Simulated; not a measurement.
# Bi5Pr, a composed functional: a self-consistent calculation at fixed positions

Program: an electronic-structure code (development build), plane waves with its own PAW datasets. The cell is a known structure type with other elements put in, then strained and with its atoms displaced. It was generated, and needn't be a real material.

## Input

Lengths are in Å, energies in eV and positions fractional. Keys for the starting density, mixing and convergence are left out.

```yaml
crystal:
  lattice:
    - [6.588801, -0.017011, -0.047155]
    - [-3.309132, 5.770687, 0.076072]
    - [-0.038638, 0.049667, 5.390253]
  atoms:
    - { symbol: Bi, position: [0.305645, 0.726339, 0.952228] }
    - { symbol: Bi, position: [0.665473, 0.363361, 0.080173] }
    - { symbol: Pr, position: [0.998956, 0.021108, 0.07502] }
    - { symbol: Bi, position: [0.545229, 0.042674, 0.492609] }
    - { symbol: Bi, position: [0.541758, 0.56775, 0.429661] }
    - { symbol: Bi, position: [0.925692, 0.48627, 0.544519] }
kpoints:
  mp_grid: { grid: [3, 3, 4], shift: [0.5, 0.0, 0.5] }
magnetization:
  spin_polarized: false
scf:
  occupations: { method: fermi_dirac }
  lower_state_search: "off"
hamiltonian:
  pseudopotentials: { kind: paw }
  xc:
    exchange: { pbe: { weight: 1.0, kappa: 1.072, mu: 0.1592 } }
    correlation: pbesol
basis:
  ecutwfc: 420
```

## Result

- Free energy: -68437.5470 eV per cell, -11406.2578 eV per atom (its zero depends on the PAW datasets)
- Energy extrapolated to zero smearing: -68437.2267 eV per cell
- Valence electrons: 88
- k-points at the start of the run: 18
- Spin: not polarised

Electrons near each atom are the smooth valence density's integral over a sphere (radii in Å: Bi 1.40, Pr 1.40). The spheres may overlap, only waves up to 11 Å⁻¹ are summed, and the values aren't ionic charges.

| Atom | Electrons |
|---|---|
| Bi 1 | 12.84 |
| Bi 2 | 13.03 |
| Pr 3 | 10.32 |
| Bi 4 | 12.95 |
| Bi 5 | 12.96 |
| Bi 6 | 12.98 |

Long-wave Fourier components of the smooth valence density, as its integral over the cell times exp(-iG·r), in electrons:

| h k l | d, Å | Re | Im |
|---|---|---|---|
| 0 1 0 | 5.761 | -11.7 | 2.38 |
| 1 -1 0 | 5.732 | -16.6 | -6.78 |
| 1 0 0 | 5.707 | -13.3 | 11.2 |
| 0 0 1 | 5.389 | -3.79 | -8.99 |
| 0 1 1 | 3.972 | 2.62 | 1.68 |
| 1 -1 -1 | 3.969 | 9.26 | 10.0 |
| 1 0 -1 | 3.925 | 1.72 | -15.9 |
| 1 0 1 | 3.912 | 15.8 | -5.92 |
| 0 1 -1 | 3.900 | 12.8 | 1.75 |
| 1 -1 1 | 3.885 | 1.61 | -11.6 |
| 1 -2 0 | 3.325 | 12.1 | 7.38 |
| 1 1 0 | 3.311 | 15.2 | -9.54 |
| 2 -1 0 | 3.294 | 15.0 | 0.21 |
| 0 2 0 | 2.881 | 15.7 | -4.24 |

This state isn't known to be the ground state.
